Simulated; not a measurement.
# YCl6LiCs2, a composed functional: a self-consistent calculation at fixed positions

Program: an electronic-structure code (development build), plane waves with its own PAW datasets. The cell is strained, with displaced atoms. It was generated, and needn't be a real material.

## Input

Lengths are in Å, energies in eV and positions fractional. Keys for the starting density, mixing and convergence are left out.

```yaml
crystal:
  lattice:
    - [0.063352, 5.250278, 5.329797]
    - [5.264395, 0.067133, 5.326016]
    - [5.228321, 5.210423, 0.103207]
  atoms:
    - { symbol: "Y", position: [0.006632, 0.968298, 0.004109] }
    - { symbol: Cl, position: [0.745309, 0.240157, 0.270804] }
    - { symbol: Cl, position: [0.292329, 0.757078, 0.235674] }
    - { symbol: Cl, position: [0.24572, 0.750357, 0.741676] }
    - { symbol: Cl, position: [0.77189, 0.266473, 0.738123] }
    - { symbol: Cl, position: [0.268778, 0.247541, 0.73599] }
    - { symbol: Cl, position: [0.737026, 0.755807, 0.295379] }
    - { symbol: Li, position: [0.516969, 0.489395, 0.491542] }
    - { symbol: Cs, position: [0.238632, 0.289461, 0.220701] }
    - { symbol: Cs, position: [0.73333, 0.737096, 0.760549] }
kpoints:
  mp_grid: { grid: [3, 3, 3], shift: [0.5, 0.5, 0.0] }
magnetization:
  spin_polarized: false
scf:
  occupations: { method: methfessel_paxton, width: 0.2132 }
  lower_state_search: "off"
hamiltonian:
  pseudopotentials: { kind: paw }
  xc: { exchange: rpw86, correlation: lda }
basis:
  ecutwfc: 420
```

## Result

- Free energy: -22419.2468 eV per cell, -2241.9247 eV per atom (its zero depends on the PAW datasets)
- Energy extrapolated to zero smearing: -22419.2468 eV per cell
- Valence electrons: 74
- k-points at the start of the run: 14
- Spin: not polarised

Electrons near each atom are the smooth valence density's integral over a sphere (radii in Å: Y 1.40, Cl 1.28, Li 1.40, Cs 1.40). The spheres may overlap, only waves up to 11 Å⁻¹ are summed, and the values aren't ionic charges.

| Atom | Electrons |
|---|---|
| Y 1 | 8.78 |
| Cl 2 | 6.27 |
| Cl 3 | 6.27 |
| Cl 4 | 6.30 |
| Cl 5 | 6.28 |
| Cl 6 | 6.26 |
| Cl 7 | 6.30 |
| Li 8 | 2.60 |
| Cs 9 | 6.68 |
| Cs 10 | 6.68 |

Long-wave Fourier components of the smooth valence density, as its integral over the cell times exp(-iG·r), in electrons:

| h k l | d, Å | Re | Im |
|---|---|---|---|
| 1 1 1 | 6.127 | 7.16 | 0.85 |
| 1 0 0 | 6.030 | 3.95 | 0.05 |
| 0 1 0 | 6.024 | 4.19 | 1.62 |
| 0 0 1 | 5.969 | 4.50 | 0.03 |
| 1 1 0 | 5.275 | 9.38 | -1.00 |
| 0 1 1 | 5.214 | 9.28 | 0.97 |
| 1 0 1 | 5.196 | 9.81 | -2.47 |
| 1 2 1 | 3.744 | 7.07 | 0.52 |
| 2 1 1 | 3.740 | 8.41 | 7.03 |
| 1 1 2 | 3.690 | 7.04 | 1.15 |
| 1 0 -1 | 3.674 | 7.50 | -4.02 |
| 1 -1 0 | 3.671 | 7.21 | 0.64 |
| 0 1 -1 | 3.664 | 7.14 | 1.55 |
| 2 2 1 | 3.209 | 0.95 | 1.82 |

This state isn't known to be the ground state.
